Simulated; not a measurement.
# Re2O4, PBE: a self-consistent calculation at fixed positions

Program: an electronic-structure code (development build), plane waves with its own PAW datasets. The cell is a known structure type with other elements put in, at an estimated volume. It was generated, and needn't be a real material.

## Input

Lengths are in Å, energies in eV and positions fractional. Keys for the starting density, mixing and convergence are left out.

```yaml
crystal:
  lattice:
    - [4.60303811, 0.0, 0.0]
    - [0.0, 4.60303811, 0.0]
    - [0.0, 0.0, 3.02581482]
  atoms:
    - { symbol: Re, position: [0.0, 0.0, 0.0], spin: 3.0 }
    - { symbol: Re, position: [0.5, 0.5, 0.5], spin: 3.0 }
    - { symbol: O, position: [0.304, 0.304, 0.0] }
    - { symbol: O, position: [0.696, 0.696, 0.0] }
    - { symbol: O, position: [0.804, 0.196, 0.5] }
    - { symbol: O, position: [0.196, 0.804, 0.5] }
kpoints:
  mp_grid: { grid: [4, 4, 6], shift: [0.0, 0.0, 0.0] }
magnetization:
  spin_polarized: true
scf:
  occupations: { method: fermi_dirac }
hamiltonian:
  pseudopotentials: { kind: paw }
  xc: pbe
basis:
  ecutwfc: 420
```

## Result

- Free energy: -24003.1078 eV per cell, -4000.5180 eV per atom (its zero depends on the PAW datasets)
- Energy extrapolated to zero smearing: -24003.0393 eV per cell
- Valence electrons: 54
- k-points at the start of the run: 52 (the crystal's symmetry wasn't imposed)
- Spin: collinear
- Total spin moment of the cell: about 0.0 μB

Electrons near each atom are the smooth valence density's integral over a sphere (radii in Å: Re 1.40, O 0.95). The spheres may overlap, only waves up to 11 Å⁻¹ are summed, and the values aren't ionic charges. The spin moments are the program's own, from other spheres that don't overlap.

| Atom | Electrons | Spin moment, μB |
|---|---|---|
| Re 1 | 14.40 | -0.64 |
| Re 2 | 14.40 | 0.64 |
| O 3 | 5.85 | 0.03 |
| O 4 | 5.85 | 0.03 |
| O 5 | 5.85 | -0.03 |
| O 6 | 5.85 | -0.03 |

Long-wave Fourier components of the smooth valence density, as its integral over the cell times exp(-iG·r), in electrons:

| h k l | d, Å | Re | Im |
|---|---|---|---|
| 1 1 0 | 3.255 | 19.6 | 0.00 |
| 1 -1 0 | 3.255 | 19.6 | 0.00 |
| 0 1 1 | 2.528 | 8.17 | 0.00 |
| 0 1 -1 | 2.528 | 8.17 | 0.00 |
| 1 0 1 | 2.528 | 8.17 | 0.00 |
| 1 0 -1 | 2.528 | 8.17 | 0.00 |
| 0 2 0 | 2.301 | 0.62 | 0.00 |
| 2 0 0 | 2.301 | 0.62 | 0.00 |
| 1 1 1 | 2.216 | -12.1 | 0.00 |
| 1 1 -1 | 2.216 | -12.1 | 0.00 |
| 1 -1 1 | 2.216 | 12.1 | 0.00 |
| 1 -1 -1 | 2.216 | 12.1 | 0.00 |
| 1 2 0 | 2.058 | 7.50 | 0.00 |
| 1 -2 0 | 2.058 | -7.50 | 0.00 |

This state isn't known to be the ground state.
